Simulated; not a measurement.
# K2NaF6Mo, PBE: a self-consistent calculation at fixed positions

Program: an electronic-structure code (development build), plane waves with its own PAW datasets. The cell matches entry 1527543 of the Crystallography Open Database, at 1.032 times its volume per atom.

## Input

Lengths are in Å, energies in eV and positions fractional. Keys for the starting density, mixing and convergence are left out.

```yaml
crystal:
  lattice:
    - [0.0, 4.296095, 4.296095]
    - [4.296095, 0.0, 4.296095]
    - [4.296095, 4.296095, 0.0]
  atoms:
    - { symbol: K, position: [0.25, 0.25, 0.25] }
    - { symbol: K, position: [0.75, 0.75, 0.75] }
    - { symbol: Na, position: [0.5, 0.5, 0.5] }
    - { symbol: F, position: [0.76, 0.24, 0.24] }
    - { symbol: F, position: [0.24, 0.76, 0.24] }
    - { symbol: F, position: [0.24, 0.76, 0.76] }
    - { symbol: F, position: [0.76, 0.24, 0.76] }
    - { symbol: F, position: [0.24, 0.24, 0.76] }
    - { symbol: F, position: [0.76, 0.76, 0.24] }
    - { symbol: Mo, position: [0.0, 0.0, 0.0] }
kpoints:
  mp_grid: { grid: [4, 4, 4], shift: [0.0, 0.0, 0.0] }
magnetization:
  spin_polarized: false
scf:
  occupations: { method: fermi_dirac }
  lower_state_search: "off"
hamiltonian:
  pseudopotentials: { kind: paw }
  xc: pbe
basis:
  ecutwfc: 420
```

## Result

- Free energy: -14376.6054 eV per cell, -1437.6605 eV per atom (its zero depends on the PAW datasets)
- Energy extrapolated to zero smearing: -14376.4020 eV per cell
- Valence electrons: 83
- k-points at the start of the run: 8
- Spin: not polarised

Electrons near each atom are the smooth valence density's integral over a sphere (radii in Å: K 1.40, Na 1.40, F 0.96, Mo 1.40). The spheres may overlap, only waves up to 11 Å⁻¹ are summed, and the values aren't ionic charges.

| Atom | Electrons |
|---|---|
| K 1 | 7.79 |
| K 2 | 7.79 |
| Na 3 | 8.53 |
| F 4 | 6.71 |
| F 5 | 6.71 |
| F 6 | 6.71 |
| F 7 | 6.71 |
| F 8 | 6.71 |
| F 9 | 6.71 |
| Mo 10 | 12.79 |

Long-wave Fourier components of the smooth valence density, as its integral over the cell times exp(-iG·r), in electrons:

| h k l | d, Å | Re | Im |
|---|---|---|---|
| 0 0 1 | 4.961 | 5.45 | 0.00 |
| 0 1 0 | 4.961 | 5.45 | 0.00 |
| 1 0 0 | 4.961 | 5.45 | 0.00 |
| 1 1 1 | 4.961 | 5.45 | 0.00 |
| 0 1 1 | 4.296 | 17.3 | 0.00 |
| 1 0 1 | 4.296 | 17.3 | 0.00 |
| 1 1 0 | 4.296 | 17.3 | 0.00 |
| 0 1 -1 | 3.038 | 13.7 | 0.00 |
| 1 0 -1 | 3.038 | 13.7 | 0.00 |
| 1 1 2 | 3.038 | 13.7 | 0.00 |
| 1 -1 0 | 3.038 | 13.7 | 0.00 |
| 1 2 1 | 3.038 | 13.7 | 0.00 |
| 2 1 1 | 3.038 | 13.7 | 0.00 |
| 1 1 -1 | 2.591 | -0.34 | 0.00 |

This state isn't known to be the ground state.
